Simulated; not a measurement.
# As2Tl2I6, PBE: a self-consistent calculation at fixed positions

Program: an electronic-structure code (development build), plane waves with its own PAW datasets. The cell is a known structure type with other elements put in, then strained and with its atoms displaced. It was generated, and needn't be a real material.

## Input

Lengths are in Å, energies in eV and positions fractional. Keys for the starting density, mixing and convergence are left out.

```yaml
crystal:
  lattice:
    - [3.318242, 3.921314, 5.832028]
    - [3.310691, -3.894938, 5.818618]
    - [8.574257, 0.008307, 0.001536]
  atoms:
    - { symbol: As, position: [0.018125, 0.941467, 0.032597] }
    - { symbol: As, position: [0.516748, 0.517575, 0.469287] }
    - { symbol: Tl, position: [0.720393, 0.704134, 0.775409] }
    - { symbol: Tl, position: [0.252993, 0.268098, 0.21989] }
    - { symbol: I, position: [0.276906, 0.801297, 0.233456] }
    - { symbol: I, position: [0.219614, 0.697097, 0.784758] }
    - { symbol: I, position: [0.727163, 0.180237, 0.830523] }
    - { symbol: I, position: [0.832706, 0.249986, 0.179904] }
    - { symbol: I, position: [0.76261, 0.719295, 0.349115] }
    - { symbol: I, position: [0.330182, 0.249869, 0.664] }
kpoints:
  mp_grid: { grid: [3, 3, 3], shift: [0.0, 0.0, 0.0] }
magnetization:
  spin_polarized: false
scf:
  occupations: { method: fermi_dirac }
  lower_state_search: "off"
hamiltonian:
  pseudopotentials: { kind: paw }
  xc: pbe
basis:
  ecutwfc: 420
```

## Result

- Free energy: -77679.2352 eV per cell, -7767.9235 eV per atom (its zero depends on the PAW datasets)
- Energy extrapolated to zero smearing: -77679.1715 eV per cell
- Valence electrons: 158
- k-points at the start of the run: 14
- Spin: not polarised

Electrons near each atom are the smooth valence density's integral over a sphere (radii in Å: As 1.40, Tl 1.40, I 1.40). The spheres may overlap, only waves up to 11 Å⁻¹ are summed, and the values aren't ionic charges.

| Atom | Electrons |
|---|---|
| As 1 | 13.83 |
| As 2 | 13.80 |
| Tl 3 | 11.08 |
| Tl 4 | 11.09 |
| I 5 | 15.10 |
| I 6 | 15.05 |
| I 7 | 15.05 |
| I 8 | 15.09 |
| I 9 | 15.09 |
| I 10 | 15.08 |

Long-wave Fourier components of the smooth valence density, as its integral over the cell times exp(-iG·r), in electrons:

| h k l | d, Å | Re | Im |
|---|---|---|---|
| 0 0 1 | 7.452 | 5.99 | -5.33 |
| 1 0 0 | 6.501 | -2.70 | -0.12 |
| 0 1 0 | 6.480 | -1.82 | 5.36 |
| 1 1 1 | 6.364 | -1.83 | 0.05 |
| 1 1 0 | 5.825 | 28.6 | 3.63 |
| 1 0 1 | 5.747 | 31.0 | -9.27 |
| 0 1 1 | 5.733 | 31.7 | -9.39 |
| 1 0 -1 | 4.341 | 26.9 | 13.1 |
| 0 1 -1 | 4.335 | 22.0 | -2.52 |
| 1 1 2 | 4.229 | 8.70 | 2.55 |
| 1 -1 0 | 3.908 | 14.7 | -5.02 |
| 2 1 1 | 3.884 | 16.3 | 17.2 |
| 1 2 1 | 3.871 | 11.5 | 2.58 |
| 1 1 -1 | 3.772 | 45.7 | 7.82 |

This state isn't known to be the ground state.
